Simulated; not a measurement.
# Ba4Y4Ag4Te12, r2SCAN: a self-consistent calculation at fixed positions

Program: an electronic-structure code (development build), plane waves with its own PAW datasets. The cell is strained, with displaced atoms. It was generated, and needn't be a real material.

## Input

Lengths are in Å, energies in eV and positions fractional. Keys for the starting density, mixing and convergence are left out.

```yaml
crystal:
  lattice:
    - [9.197501, -0.003029, 0.000189]
    - [2.301888, -7.628127, -0.000982]
    - [4.598511, -0.003085, -11.643937]
  atoms:
    - { symbol: Ba, position: [0.99845, 0.447254, 0.746403] }
    - { symbol: Ba, position: [0.551383, 0.459078, 0.724035] }
    - { symbol: Ba, position: [0.532287, 0.510667, 0.240907] }
    - { symbol: Ba, position: [0.951707, 0.534586, 0.264591] }
    - { symbol: "Y", position: [0.01065, 0.963823, 0.990556] }
    - { symbol: "Y", position: [0.475964, 0.969315, 0.037637] }
    - { symbol: "Y", position: [0.247684, 0.054382, 0.492062] }
    - { symbol: "Y", position: [0.74448, 0.022759, 0.502854] }
    - { symbol: Ag, position: [0.360278, 0.03281, 0.758978] }
    - { symbol: Ag, position: [0.852164, 0.109183, 0.736776] }
    - { symbol: Ag, position: [0.185655, 0.959629, 0.224916] }
    - { symbol: Ag, position: [0.653491, 0.927644, 0.244232] }
    - { symbol: Te, position: [0.231839, 0.217837, 0.930484] }
    - { symbol: Te, position: [0.67259, 0.321693, 0.976809] }
    - { symbol: Te, position: [0.095701, 0.709072, 0.45309] }
    - { symbol: Te, position: [0.597499, 0.681291, 0.475598] }
    - { symbol: Te, position: [0.284259, 0.723633, 0.031202] }
    - { symbol: Te, position: [0.770121, 0.753607, 0.0536] }
    - { symbol: Te, position: [0.397853, 0.302895, 0.564341] }
    - { symbol: Te, position: [0.925619, 0.267031, 0.536723] }
    - { symbol: Te, position: [0.176006, 0.861437, 0.72535] }
    - { symbol: Te, position: [0.668078, 0.817387, 0.758686] }
    - { symbol: Te, position: [0.327072, 0.176329, 0.249251] }
    - { symbol: Te, position: [0.850672, 0.156692, 0.220399] }
kpoints:
  mp_grid: { grid: [3, 3, 2], shift: [0.5, 0.0, 0.5] }
magnetization:
  spin_polarized: false
scf:
  occupations: { method: fermi_dirac }
  lower_state_search: "off"
hamiltonian:
  pseudopotentials: { kind: paw }
  xc: r2scan
basis:
  ecutwfc: 500
```

## Result

- Free energy: -153680.3070 eV per cell, -6403.3461 eV per atom (its zero depends on the PAW datasets)
- Energy extrapolated to zero smearing: -153680.3054 eV per cell
- Valence electrons: 352
- k-points at the start of the run: 9
- Spin: not polarised

Electrons near each atom are the smooth valence density's integral over a sphere (radii in Å: Ba 1.40, Y 1.40, Ag 1.40, Te 1.40). The spheres may overlap, only waves up to 11 Å⁻¹ are summed, and the values aren't ionic charges.

| Atom | Electrons |
|---|---|
| Ba 1 | 7.32 |
| Ba 2 | 7.35 |
| Ba 3 | 7.32 |
| Ba 4 | 7.32 |
| Y 5 | 8.76 |
| Y 6 | 8.82 |
| Y 7 | 8.74 |
| Y 8 | 8.60 |
| Ag 9 | 18.25 |
| Ag 10 | 18.01 |
| Ag 11 | 18.09 |
| Ag 12 | 18.06 |
| Te 13 | 14.30 |
| Te 14 | 14.12 |
| Te 15 | 14.09 |
| Te 16 | 14.15 |
| Te 17 | 14.22 |
| Te 18 | 14.34 |
| Te 19 | 14.21 |
| Te 20 | 14.34 |
| Te 21 | 14.22 |
| Te 22 | 14.16 |
| Te 23 | 14.31 |
| Te 24 | 14.21 |

Long-wave Fourier components of the smooth valence density, as its integral over the cell times exp(-iG·r), in electrons:

| h k l | d, Å | Re | Im |
|---|---|---|---|
| 0 0 1 | 11.644 | 1.95 | 1.52 |
| 1 0 0 | 8.236 | -7.66 | -1.41 |
| 1 0 1 | 8.235 | -4.13 | -1.22 |
| 0 1 0 | 7.627 | 77.5 | -5.63 |
| 1 1 1 | 6.549 | 7.31 | 2.34 |
| 1 1 0 | 6.548 | 0.88 | -26.5 |
| 0 1 1 | 6.381 | 29.0 | 6.48 |
| 0 1 -1 | 6.380 | -0.09 | 10.1 |
| 1 0 -1 | 5.823 | -12.0 | -0.82 |
| 1 0 2 | 5.822 | 8.54 | 0.48 |
| 0 0 2 | 5.822 | -22.2 | -23.1 |
| 1 1 2 | 5.125 | 13.7 | -2.39 |
| 1 1 -1 | 5.125 | -5.57 | -11.6 |
| 1 -1 0 | 4.966 | 9.70 | -11.7 |

This state isn't known to be the ground state.
